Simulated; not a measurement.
# CuLiSb2, a composed functional: a self-consistent calculation at fixed positions

Program: an electronic-structure code (development build), plane waves with its own PAW datasets. The cell is a known structure type with other elements put in, at an estimated volume. It was generated, and needn't be a real material.

## Input

Lengths are in Å, energies in eV and positions fractional. Keys for the starting density, mixing and convergence are left out.

```yaml
crystal:
  lattice:
    - [4.083605, 0.0, 0.0]
    - [-2.041802, 3.536507, 0.0]
    - [0.0, 0.0, 5.179555]
  atoms:
    - { symbol: Cu, position: [0.0, 0.0, 0.0] }
    - { symbol: Li, position: [0.0, 0.0, 0.5] }
    - { symbol: Sb, position: [0.33333, 0.66667, 0.2703] }
    - { symbol: Sb, position: [0.66667, 0.33333, 0.7297] }
kpoints:
  mp_grid: { grid: [5, 5, 4], shift: [0.0, 0.0, 0.0] }
magnetization:
  spin_polarized: false
scf:
  occupations: { method: methfessel_paxton, width: 0.2857 }
  lower_state_search: "off"
hamiltonian:
  pseudopotentials: { kind: paw }
  xc: { exchange: { pbe: 0.35, b88: 0.65 }, correlation: vwn5 }
basis:
  ecutwfc: 420
```

## Result

- Free energy: -19983.4980 eV per cell, -4995.8745 eV per atom (its zero depends on the PAW datasets)
- Energy extrapolated to zero smearing: -19983.4980 eV per cell
- Valence electrons: 52
- k-points at the start of the run: 17
- Spin: not polarised

Electrons near each atom are the smooth valence density's integral over a sphere (radii in Å: Cu 1.40, Li 1.40, Sb 1.40). The spheres may overlap, only waves up to 11 Å⁻¹ are summed, and the values aren't ionic charges.

| Atom | Electrons |
|---|---|
| Cu 1 | 18.58 |
| Li 2 | 3.30 |
| Sb 3 | 13.16 |
| Sb 4 | 13.16 |

Long-wave Fourier components of the smooth valence density, as its integral over the cell times exp(-iG·r), in electrons:

| h k l | d, Å | Re | Im |
|---|---|---|---|
| 0 0 1 | 5.180 | 11.6 | 0.00 |
| 0 1 0 | 3.537 | 7.60 | 0.00 |
| 1 -1 0 | 3.537 | 7.60 | 0.00 |
| 1 0 0 | 3.537 | 7.60 | 0.00 |
| 0 1 1 | 2.921 | 28.6 | 0.00 |
| 0 1 -1 | 2.921 | -1.27 | 0.00 |
| 1 0 1 | 2.921 | -1.27 | 0.00 |
| 1 0 -1 | 2.921 | 28.6 | 0.00 |
| 1 -1 1 | 2.921 | 28.6 | 0.00 |
| 1 -1 -1 | 2.921 | -1.27 | 0.00 |
| 0 0 2 | 2.590 | 0.15 | 0.00 |
| 0 1 2 | 2.089 | 16.5 | 0.00 |
| 0 1 -2 | 2.089 | 21.9 | 0.00 |
| 1 0 2 | 2.089 | 21.9 | 0.00 |

This state isn't known to be the ground state.
